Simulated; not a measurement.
# HoP, a composed functional: a self-consistent calculation at fixed positions

Program: an electronic-structure code (development build), plane waves with its own PAW datasets. The cell is a known structure type with other elements put in, at an estimated volume. It was generated, and needn't be a real material.

## Input

Lengths are in Å, energies in eV and positions fractional. Keys for the starting density, mixing and convergence are left out.

```yaml
crystal:
  lattice:
    - [0.0, 2.708709, 2.708709]
    - [2.708709, 0.0, 2.708709]
    - [2.708709, 2.708709, 0.0]
  atoms:
    - { symbol: Ho, position: [0.0, 0.0, 0.0] }
    - { symbol: P, position: [0.5, 0.5, 0.5] }
kpoints:
  mp_grid: { grid: [6, 6, 6], shift: [0.0, 0.0, 0.0] }
magnetization:
  spin_polarized: false
scf:
  occupations: { method: fermi_dirac }
  lower_state_search: standard
hamiltonian:
  pseudopotentials: { kind: paw }
  xc: { exchange: r2scan, correlation: pbe }
basis:
  ecutwfc: 500
```

## Result

- Free energy: -12088.5519 eV per cell, -6044.2760 eV per atom (its zero depends on the PAW datasets)
- Energy extrapolated to zero smearing: -12088.3811 eV per cell
- Valence electrons: 26
- k-points at the start of the run: 112 (the crystal's symmetry wasn't imposed)
- Spin: not polarised

Electrons near each atom are the smooth valence density's integral over a sphere (radii in Å: Ho 1.40, P 1.39). The spheres may overlap, only waves up to 11 Å⁻¹ are summed, and the values aren't ionic charges.

| Atom | Electrons |
|---|---|
| Ho 1 | 19.02 |
| P 2 | 4.86 |

Long-wave Fourier components of the smooth valence density, as its integral over the cell times exp(-iG·r), in electrons:

| h k l | d, Å | Re | Im |
|---|---|---|---|
| 1 1 1 | 3.128 | 11.8 | 0.00 |
| 0 0 1 | 3.128 | 11.8 | 0.00 |
| 0 1 0 | 3.128 | 11.8 | 0.00 |
| 1 0 0 | 3.128 | 11.8 | 0.00 |
| 0 1 1 | 2.709 | 14.0 | 0.00 |
| 1 0 1 | 2.709 | 14.0 | 0.00 |
| 1 1 0 | 2.709 | 14.0 | 0.00 |
| 1 2 1 | 1.915 | 8.97 | 0.00 |
| 2 1 1 | 1.915 | 8.97 | 0.00 |
| 0 1 -1 | 1.915 | 8.97 | 0.00 |
| 1 0 -1 | 1.915 | 8.97 | 0.00 |
| 1 1 2 | 1.915 | 8.97 | 0.00 |
| 1 -1 0 | 1.915 | 8.97 | 0.00 |
| 2 2 1 | 1.633 | 7.14 | 0.00 |

This state isn't known to be the ground state.
